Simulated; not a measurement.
# INSr2, r2SCAN: a self-consistent calculation at fixed positions

Program: an electronic-structure code (development build), plane waves with its own PAW datasets. The cell is a crystal's, with a point defect. It was generated, and needn't be a real material.

## Input

Lengths are in Å, energies in eV and positions fractional. Keys for the starting density, mixing and convergence are left out.

```yaml
crystal:
  lattice:
    - [1.943517, 3.494788, 0.024128]
    - [-2.044963, 3.553357, -0.000104]
    - [-1.964592, 1.230621, 7.822178]
  atoms:
    - { symbol: I, position: [0.016348, 0.001622, 0.989758] }
    - { symbol: "N", position: [0.250666, 0.408033, 0.824] }
    - { symbol: Sr, position: [0.747759, 0.564796, 0.141134] }
    - { symbol: Sr, position: [0.51192, 0.936773, 0.541206] }
kpoints:
  mp_grid: { grid: [5, 5, 3], shift: [0.0, 0.5, 0.5] }
magnetization:
  spin_polarized: false
scf:
  occupations: { method: cold, width: 0.0248 }
  lower_state_search: "off"
hamiltonian:
  pseudopotentials: { kind: paw }
  xc: r2scan
basis:
  ecutwfc: 500
```

## Result

- Free energy: -15017.8489 eV per cell, -3754.4622 eV per atom (its zero depends on the PAW datasets)
- Energy extrapolated to zero smearing: -15017.8488 eV per cell
- Valence electrons: 42
- k-points at the start of the run: 38
- Spin: not polarised

Electrons near each atom are the smooth valence density's integral over a sphere (radii in Å: I 1.40, N 1.02, Sr 1.40). The spheres may overlap, only waves up to 11 Å⁻¹ are summed, and the values aren't ionic charges.

| Atom | Electrons |
|---|---|
| I 1 | 15.42 |
| N 2 | 4.44 |
| Sr 3 | 8.52 |
| Sr 4 | 7.96 |

Long-wave Fourier components of the smooth valence density, as its integral over the cell times exp(-iG·r), in electrons:

| h k l | d, Å | Re | Im |
|---|---|---|---|
| 0 0 1 | 7.830 | 14.9 | 0.79 |
| 0 0 2 | 3.915 | 13.6 | -4.13 |
| 1 1 0 | 3.480 | 2.06 | -4.63 |
| 0 1 1 | 3.472 | 5.03 | 1.28 |
| 1 0 0 | 3.398 | 5.85 | 0.78 |
| 1 1 1 | 3.381 | 7.47 | -2.40 |
| 0 1 0 | 3.373 | 7.88 | 2.09 |
| 1 0 -1 | 3.278 | 8.39 | 0.82 |
| 1 1 -1 | 3.012 | 17.9 | -0.23 |
| 0 1 2 | 3.006 | 20.5 | 3.28 |
| 1 0 1 | 2.978 | 20.9 | -0.45 |
| 1 1 2 | 2.828 | 0.63 | 0.38 |
| 0 1 -1 | 2.824 | -0.41 | -3.63 |
| 1 0 -2 | 2.751 | -1.19 | -2.89 |

This state isn't known to be the ground state.
